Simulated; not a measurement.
# CoPt2CrRu2Lu2, LDA: a self-consistent calculation at fixed positions

Program: an electronic-structure code (development build), plane waves with its own PAW datasets. The cell is a stack of two films. It was generated, and needn't be a real material.

## Input

Lengths are in Å, energies in eV and positions fractional. Keys for the starting density, mixing and convergence are left out.

```yaml
crystal:
  lattice:
    - [3.515529, 0.021395, -0.025989]
    - [-0.021616, -3.524084, -0.00703]
    - [-0.081933, 0.021935, 11.049119]
  atoms:
    - { symbol: Co, position: [0.17015, 0.608572, 0.091523] }
    - { symbol: Pt, position: [0.677121, 0.573474, 0.288315] }
    - { symbol: Pt, position: [0.648592, 0.124481, 0.099899] }
    - { symbol: Cr, position: [0.196731, 0.139621, 0.293296] }
    - { symbol: Ru, position: [0.468634, 0.229995, 0.642978] }
    - { symbol: Ru, position: [0.454687, 0.196743, 0.894488] }
    - { symbol: Lu, position: [0.948294, 0.721006, 0.504406] }
    - { symbol: Lu, position: [0.986464, 0.714606, 0.760763] }
kpoints:
  mp_grid: { grid: [5, 5, 2], shift: [0.5, 0.0, 0.5] }
magnetization:
  spin_polarized: false
scf:
  occupations: { method: fermi_dirac }
  lower_state_search: "off"
hamiltonian:
  pseudopotentials: { kind: paw }
  xc: lda
basis:
  ecutwfc: 420
```

## Result

- Free energy: -73375.5505 eV per cell, -9171.9438 eV per atom (its zero depends on the PAW datasets)
- Energy extrapolated to zero smearing: -73375.3512 eV per cell
- Valence electrons: 149
- k-points at the start of the run: 25
- Spin: not polarised

Electrons near each atom are the smooth valence density's integral over a sphere (radii in Å: Co 1.39, Pt 1.40, Cr 1.40, Ru 1.40, Lu 1.40). The spheres may overlap, only waves up to 11 Å⁻¹ are summed, and the values aren't ionic charges.

| Atom | Electrons |
|---|---|
| Co 1 | 16.79 |
| Pt 2 | 17.35 |
| Pt 3 | 17.29 |
| Cr 4 | 13.73 |
| Ru 5 | 15.21 |
| Ru 6 | 15.10 |
| Lu 7 | 23.15 |
| Lu 8 | 23.23 |

Long-wave Fourier components of the smooth valence density, as its integral over the cell times exp(-iG·r), in electrons:

| h k l | d, Å | Re | Im |
|---|---|---|---|
| 0 0 1 | 11.048 | 0.18 | -2.71 |
| 0 0 2 | 5.524 | -12.6 | -13.5 |
| 0 0 3 | 3.683 | -7.13 | -10.9 |
| 0 1 0 | 3.524 | -8.82 | 12.8 |
| 1 0 0 | 3.515 | 12.2 | 1.67 |
| 1 0 -1 | 3.364 | -19.9 | -15.7 |
| 0 1 -1 | 3.361 | 10.6 | -21.0 |
| 0 1 1 | 3.353 | -2.61 | -13.1 |
| 1 0 1 | 3.335 | -15.3 | -1.96 |
| 1 0 -2 | 2.986 | 2.18 | -0.63 |
| 0 1 -2 | 2.976 | 3.30 | 1.22 |
| 0 1 2 | 2.965 | 2.63 | 4.81 |
| 1 0 2 | 2.946 | 0.30 | 2.60 |
| 0 0 4 | 2.762 | 9.70 | -28.9 |

This state isn't known to be the ground state.
